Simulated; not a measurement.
# Pd8S4, r2SCAN: a self-consistent calculation at fixed positions

Program: an electronic-structure code (development build), plane waves with its own PAW datasets. The cell is a known structure type with other elements put in, then strained and with its atoms displaced. It was generated, and needn't be a real material.

## Input

Lengths are in Å, energies in eV and positions fractional. Keys for the starting density, mixing and convergence are left out.

```yaml
crystal:
  lattice:
    - [3.80988, 0.067509, 0.049314]
    - [0.11028, 6.594053, -0.049671]
    - [-1.089206, -0.076686, 6.94581]
  atoms:
    - { symbol: Pd, position: [0.760319, 0.036208, 0.295526] }
    - { symbol: Pd, position: [0.737983, 0.481128, 0.210607] }
    - { symbol: Pd, position: [0.24832, 0.963595, 0.67928] }
    - { symbol: Pd, position: [0.244958, 0.484791, 0.801466] }
    - { symbol: Pd, position: [0.280607, 0.347152, 0.450409] }
    - { symbol: Pd, position: [0.207354, 0.830811, 0.066371] }
    - { symbol: Pd, position: [0.689086, 0.67758, 0.554919] }
    - { symbol: Pd, position: [0.765342, 0.184538, 0.942709] }
    - { symbol: S, position: [0.374398, 0.242056, 0.150185] }
    - { symbol: S, position: [0.169866, 0.744282, 0.362495] }
    - { symbol: S, position: [0.587639, 0.74302, 0.845621] }
    - { symbol: S, position: [0.85361, 0.270386, 0.660228] }
kpoints:
  mp_grid: { grid: [5, 3, 3], shift: [0.5, 0.0, 0.5] }
magnetization:
  spin_polarized: false
scf:
  occupations: { method: fermi_dirac }
  lower_state_search: "off"
hamiltonian:
  pseudopotentials: { kind: paw }
  xc: r2scan
basis:
  ecutwfc: 500
```

## Result

- Free energy: -59508.8920 eV per cell, -4959.0743 eV per atom (its zero depends on the PAW datasets)
- Energy extrapolated to zero smearing: -59508.7726 eV per cell
- Valence electrons: 168
- k-points at the start of the run: 23
- Spin: not polarised

Electrons near each atom are the smooth valence density's integral over a sphere (radii in Å: Pd 1.40, S 1.32). The spheres may overlap, only waves up to 11 Å⁻¹ are summed, and the values aren't ionic charges.

| Atom | Electrons |
|---|---|
| Pd 1 | 17.57 |
| Pd 2 | 17.59 |
| Pd 3 | 17.51 |
| Pd 4 | 17.70 |
| Pd 5 | 17.61 |
| Pd 6 | 17.54 |
| Pd 7 | 17.74 |
| Pd 8 | 17.71 |
| S 9 | 6.10 |
| S 10 | 5.76 |
| S 11 | 6.03 |
| S 12 | 5.84 |

Long-wave Fourier components of the smooth valence density, as its integral over the cell times exp(-iG·r), in electrons:

| h k l | d, Å | Re | Im |
|---|---|---|---|
| 0 0 1 | 6.959 | -3.30 | -1.12 |
| 0 1 0 | 6.590 | -3.49 | -2.85 |
| 0 1 -1 | 4.824 | 13.3 | -2.17 |
| 0 1 1 | 4.747 | 3.26 | -5.45 |
| 1 0 0 | 3.770 | -4.02 | -1.27 |
| 1 0 -1 | 3.531 | -18.0 | 3.66 |
| 0 0 2 | 3.479 | -5.93 | -2.93 |
| 1 1 0 | 3.318 | 15.5 | -0.61 |
| 0 2 0 | 3.295 | 8.09 | 8.73 |
| 1 -1 0 | 3.229 | -2.01 | 2.02 |
| 1 1 -1 | 3.163 | 22.2 | 8.53 |
| 1 0 1 | 3.134 | 28.6 | 1.29 |
| 0 1 -2 | 3.098 | -20.1 | 8.55 |
| 1 -1 -1 | 3.064 | -22.4 | -4.15 |

This state isn't known to be the ground state.
